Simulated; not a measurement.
# K2NaF6Mo, r2SCAN: a self-consistent calculation at fixed positions

Program: an electronic-structure code (development build), plane waves with its own PAW datasets. The cell is strained, with displaced atoms. It was generated, and needn't be a real material.

## Input

Lengths are in Å, energies in eV and positions fractional. Keys for the starting density, mixing and convergence are left out.

```yaml
crystal:
  lattice:
    - [0.036434, 4.315687, 4.25352]
    - [4.203714, -0.068595, 4.358548]
    - [4.1632, 4.380202, -0.028081]
  atoms:
    - { symbol: K, position: [0.250921, 0.252516, 0.245932] }
    - { symbol: K, position: [0.730911, 0.760749, 0.768253] }
    - { symbol: Na, position: [0.5061, 0.501098, 0.488508] }
    - { symbol: F, position: [0.762628, 0.256101, 0.241811] }
    - { symbol: F, position: [0.235981, 0.762082, 0.228141] }
    - { symbol: F, position: [0.238689, 0.775162, 0.75469] }
    - { symbol: F, position: [0.76674, 0.237568, 0.763483] }
    - { symbol: F, position: [0.2589, 0.238396, 0.772235] }
    - { symbol: F, position: [0.763535, 0.769961, 0.240947] }
    - { symbol: Mo, position: [0.994388, 0.991593, 0.024344] }
kpoints:
  mp_grid: { grid: [4, 4, 4], shift: [0.0, 0.5, 0.0] }
magnetization:
  spin_polarized: false
scf:
  occupations: { method: fermi_dirac }
  lower_state_search: "off"
hamiltonian:
  pseudopotentials: { kind: paw }
  xc: r2scan
basis:
  ecutwfc: 500
```

## Result

- Free energy: -14409.1583 eV per cell, -1440.9158 eV per atom (its zero depends on the PAW datasets)
- Energy extrapolated to zero smearing: -14408.9569 eV per cell
- Valence electrons: 83
- k-points at the start of the run: 32
- Spin: not polarised

Electrons near each atom are the smooth valence density's integral over a sphere (radii in Å: K 1.40, Na 1.40, F 0.96, Mo 1.40). The spheres may overlap, only waves up to 11 Å⁻¹ are summed, and the values aren't ionic charges.

| Atom | Electrons |
|---|---|
| K 1 | 7.79 |
| K 2 | 7.80 |
| Na 3 | 8.56 |
| F 4 | 6.77 |
| F 5 | 6.77 |
| F 6 | 6.75 |
| F 7 | 6.72 |
| F 8 | 6.72 |
| F 9 | 6.77 |
| Mo 10 | 12.91 |

Long-wave Fourier components of the smooth valence density, as the integral over the cell of the density times exp(-iG·r), in electrons:

| h k l | d, Å | Re | Im |
|---|---|---|---|
| 0 1 0 | 5.030 | 6.45 | 0.39 |
| 0 0 1 | 4.965 | 7.10 | -2.12 |
| 1 1 1 | 4.929 | 4.68 | -0.91 |
| 1 0 0 | 4.871 | 4.45 | 0.58 |
| 1 0 1 | 4.381 | 17.4 | -2.66 |
| 1 1 0 | 4.318 | 17.3 | 0.17 |
| 0 1 1 | 4.165 | 17.3 | 1.18 |
| 0 1 -1 | 3.123 | 14.0 | 0.01 |
| 2 1 1 | 3.029 | 13.9 | 1.13 |
| 1 2 1 | 3.025 | 13.9 | 3.46 |
| 1 -1 0 | 3.019 | 13.6 | -0.78 |
| 1 1 2 | 3.018 | 13.3 | -3.34 |
| 1 0 -1 | 2.971 | 13.0 | 1.81 |
| 1 -1 1 | 2.653 | 0.08 | -1.52 |

This state isn't known to be the ground state.
